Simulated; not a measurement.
# Cs2Br6Tl, a composed functional: a self-consistent calculation at fixed positions

Program: an electronic-structure code (development build), plane waves with its own PAW datasets. The cell is a known structure type with other elements put in, then strained and with its atoms displaced. It was generated, and needn't be a real material.

## Input

Lengths are in Å, energies in eV and positions fractional. Keys for the starting density, mixing and convergence are left out.

```yaml
crystal:
  lattice:
    - [0.024011, 5.481713, 5.451374]
    - [5.505869, 0.013044, 5.46234]
    - [5.507931, 5.494742, 0.010982]
  atoms:
    - { symbol: Cs, position: [0.251943, 0.232812, 0.27296] }
    - { symbol: Cs, position: [0.736003, 0.761796, 0.754259] }
    - { symbol: Br, position: [0.770281, 0.228807, 0.228874] }
    - { symbol: Br, position: [0.2293, 0.754515, 0.24112] }
    - { symbol: Br, position: [0.234191, 0.777665, 0.761973] }
    - { symbol: Br, position: [0.761206, 0.227122, 0.777015] }
    - { symbol: Br, position: [0.226695, 0.228886, 0.765415] }
    - { symbol: Br, position: [0.772296, 0.773666, 0.232558] }
    - { symbol: Tl, position: [0.000478, 0.993492, 0.003151] }
kpoints:
  mp_grid: { grid: [3, 3, 3], shift: [0.0, 0.0, 0.0] }
magnetization:
  spin_polarized: false
scf:
  occupations: { method: cold, width: 0.0937 }
  lower_state_search: "off"
hamiltonian:
  pseudopotentials: { kind: paw }
  xc: { exchange: rpbe, correlation: pbe }
basis:
  ecutwfc: 420
```

## Result

- Free energy: -39563.7156 eV per cell, -4395.9684 eV per atom (its zero depends on the PAW datasets)
- Energy extrapolated to zero smearing: -39563.7098 eV per cell
- Valence electrons: 73
- k-points at the start of the run: 14
- Spin: not polarised

Electrons near each atom are the smooth valence density's integral over a sphere (radii in Å: Cs 1.40, Br 1.40, Tl 1.40). The spheres may overlap, only waves up to 11 Å⁻¹ are summed, and the values aren't ionic charges.

| Atom | Electrons |
|---|---|
| Cs 1 | 6.70 |
| Cs 2 | 6.70 |
| Br 3 | 6.12 |
| Br 4 | 6.12 |
| Br 5 | 6.14 |
| Br 6 | 6.12 |
| Br 7 | 6.12 |
| Br 8 | 6.16 |
| Tl 9 | 11.60 |

Long-wave Fourier components of the smooth valence density, as its integral over the cell times exp(-iG·r), in electrons:

| h k l | d, Å | Re | Im |
|---|---|---|---|
| 1 1 1 | 6.341 | 16.4 | 0.22 |
| 0 0 1 | 6.324 | 13.8 | -0.17 |
| 0 1 0 | 6.322 | 16.5 | 0.46 |
| 1 0 0 | 6.305 | 14.3 | -0.04 |
| 0 1 1 | 5.495 | 9.17 | 0.97 |
| 1 0 1 | 5.482 | 9.08 | 0.90 |
| 1 1 0 | 5.451 | 9.22 | 0.34 |
| 1 1 2 | 3.890 | 9.51 | -0.97 |
| 1 2 1 | 3.878 | 9.88 | 1.37 |
| 1 -1 0 | 3.872 | 9.42 | 0.08 |
| 0 1 -1 | 3.865 | 9.38 | 0.21 |
| 2 1 1 | 3.865 | 9.74 | -0.50 |
| 1 0 -1 | 3.862 | 9.45 | 2.33 |
| 1 2 2 | 3.318 | 7.45 | 0.32 |

This state isn't known to be the ground state.
